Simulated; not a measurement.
# C2Cl2O4Bi2, PBE0: a self-consistent calculation at fixed positions

Program: an electronic-structure code (development build), plane waves with its own PAW datasets. The cell is a known structure type with other elements put in, at an estimated volume. It was generated, and needn't be a real material.

## Input

Lengths are in Å, energies in eV and positions fractional. Keys for the starting density, mixing and convergence are left out.

```yaml
crystal:
  lattice:
    - [3.015975, 2.980592, 0.0]
    - [3.015975, -2.980592, 0.0]
    - [0.872247, 0.0, -9.525418]
  atoms:
    - { symbol: C, position: [0.633, 0.367, 0.5] }
    - { symbol: C, position: [0.367, 0.633, 0.5] }
    - { symbol: Cl, position: [0.273, 0.273, 0.8811] }
    - { symbol: Cl, position: [0.727, 0.727, 0.1189] }
    - { symbol: O, position: [0.788, 0.328, 0.6109] }
    - { symbol: O, position: [0.672, 0.212, 0.3891] }
    - { symbol: O, position: [0.212, 0.672, 0.3891] }
    - { symbol: O, position: [0.328, 0.788, 0.6109] }
    - { symbol: Bi, position: [0.7732, 0.7732, 0.777] }
    - { symbol: Bi, position: [0.2268, 0.2268, 0.223] }
kpoints:
  mp_grid: { grid: [3, 3, 1], shift: [0, 0, 0] }
magnetization:
  spin_polarized: false
scf:
  occupations: { method: fermi_dirac }
hamiltonian:
  pseudopotentials: { kind: paw }
  xc: pbe0
basis:
  ecutwfc: 420
```

## Result

The hybrid ran on the mesh above. Its free energy and density were then corrected to a 4×4×2 mesh, by adding the change that a PBE run showed between the two meshes.

- Free energy: -29723.0824 eV per cell, -2972.3082 eV per atom (its zero depends on the PAW datasets)
- Valence electrons: 76
- k-points at the start of the run: 4
- Spin: not polarised

Electrons near each atom are the smooth valence density's integral over a sphere (radii in Å: C 1.06, Cl 1.28, O 0.95, Bi 1.40). The spheres may overlap, only waves up to 11 Å⁻¹ are summed, and the values aren't ionic charges.

| Atom | Electrons |
|---|---|
| C 1 | 5.33 |
| C 2 | 5.33 |
| Cl 3 | 6.15 |
| Cl 4 | 6.15 |
| O 5 | 5.92 |
| O 6 | 5.92 |
| O 7 | 5.92 |
| O 8 | 5.92 |
| Bi 9 | 12.39 |
| Bi 10 | 12.39 |

Long-wave Fourier components of the smooth valence density, as its integral over the cell times exp(-iG·r), in electrons:

| h k l | d, Å | Re | Im |
|---|---|---|---|
| 0 0 1 | 9.525 | -11.1 | 0.00 |
| 0 0 2 | 4.763 | -10.2 | 0.00 |
| 0 1 0 | 4.231 | -4.66 | 0.00 |
| 1 0 0 | 4.231 | -4.66 | 0.00 |
| 0 1 1 | 3.962 | -8.51 | 0.00 |
| 1 0 1 | 3.962 | -8.51 | 0.00 |
| 0 1 -1 | 3.778 | 17.7 | 0.00 |
| 1 0 -1 | 3.778 | 17.7 | 0.00 |
| 0 1 2 | 3.269 | -2.97 | 0.00 |
| 1 0 2 | 3.269 | -2.97 | 0.00 |
| 0 0 3 | 3.175 | -7.89 | 0.00 |
| 0 1 -2 | 3.067 | -8.12 | 0.00 |
| 1 0 -2 | 3.067 | -8.12 | 0.00 |
| 1 1 0 | 3.003 | -4.04 | 0.00 |

This state isn't known to be the ground state.
